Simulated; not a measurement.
# Nb2B2O8, a composed functional: a self-consistent calculation at fixed positions

Program: an electronic-structure code (development build), plane waves with its own PAW datasets. The cell matches entry 9012847 of the Crystallography Open Database, at 0.982 times its volume per atom.

## Input

Lengths are in Å, energies in eV and positions fractional. Keys for the starting density, mixing and convergence are left out.

```yaml
crystal:
  lattice:
    - [-3.088158, 3.088158, 2.721352]
    - [3.088158, -3.088158, 2.721352]
    - [3.088158, 3.088158, -2.721352]
  atoms:
    - { symbol: Nb, position: [0.875, 0.125, 0.75] }
    - { symbol: Nb, position: [0.125, 0.875, 0.25] }
    - { symbol: B, position: [0.625, 0.375, 0.25] }
    - { symbol: B, position: [0.375, 0.625, 0.75] }
    - { symbol: O, position: [0.2706, 0.1994, 0.0712] }
    - { symbol: O, position: [0.1994, 0.6282, 0.9288] }
    - { symbol: O, position: [0.6282, 0.1994, 0.4288] }
    - { symbol: O, position: [0.1994, 0.2706, 0.5712] }
    - { symbol: O, position: [0.7294, 0.8006, 0.9288] }
    - { symbol: O, position: [0.8006, 0.7294, 0.4288] }
    - { symbol: O, position: [0.3718, 0.8006, 0.5712] }
    - { symbol: O, position: [0.8006, 0.3718, 0.0712] }
kpoints:
  mp_grid: { grid: [5, 5, 4], shift: [0.0, 0.0, 0.0] }
magnetization:
  spin_polarized: false
scf:
  occupations: { method: fermi_dirac, width: 0.0139 }
  lower_state_search: "off"
hamiltonian:
  pseudopotentials: { kind: paw }
  xc: { exchange: r2scan, correlation: pbesol }
basis:
  ecutwfc: 500
```

## Result

- Free energy: -14028.7570 eV per cell, -1169.0631 eV per atom (its zero depends on the PAW datasets)
- Energy extrapolated to zero smearing: -14028.7570 eV per cell
- Valence electrons: 80
- k-points at the start of the run: 33
- Spin: not polarised

Electrons near each atom are the smooth valence density's integral over a sphere (radii in Å: Nb 1.40, B 1.15, O 0.95). The spheres may overlap, only waves up to 11 Å⁻¹ are summed, and the values aren't ionic charges.

| Atom | Electrons |
|---|---|
| Nb 1 | 11.86 |
| Nb 2 | 11.86 |
| B 3 | 5.17 |
| B 4 | 5.17 |
| O 5 | 5.98 |
| O 6 | 5.98 |
| O 7 | 5.98 |
| O 8 | 5.98 |
| O 9 | 5.98 |
| O 10 | 5.98 |
| O 11 | 5.98 |
| O 12 | 5.98 |

Long-wave Fourier components of the smooth valence density, as its integral over the cell times exp(-iG·r), in electrons:

| h k l | d, Å | Re | Im |
|---|---|---|---|
| 0 1 0 | 4.083 | 7.66 | 0.00 |
| 0 1 -1 | 4.083 | -7.66 | 0.00 |
| 1 0 0 | 4.083 | 7.66 | 0.00 |
| 1 0 -1 | 4.083 | 7.66 | 0.00 |
| 1 -1 1 | 3.088 | -22.6 | 0.00 |
| 1 -1 -1 | 3.088 | 22.6 | 0.00 |
| 0 1 1 | 2.463 | -3.23 | 0.00 |
| 0 1 -2 | 2.463 | 3.23 | 0.00 |
| 1 0 1 | 2.463 | 3.23 | 0.00 |
| 1 0 -2 | 2.463 | 3.23 | 0.00 |
| 1 -2 0 | 2.463 | 3.23 | 0.00 |
| 1 -2 1 | 2.463 | 3.23 | 0.00 |
| 2 -1 0 | 2.463 | 3.23 | 0.00 |
| 2 -1 -1 | 2.463 | -3.23 | 0.00 |

This state isn't known to be the ground state.
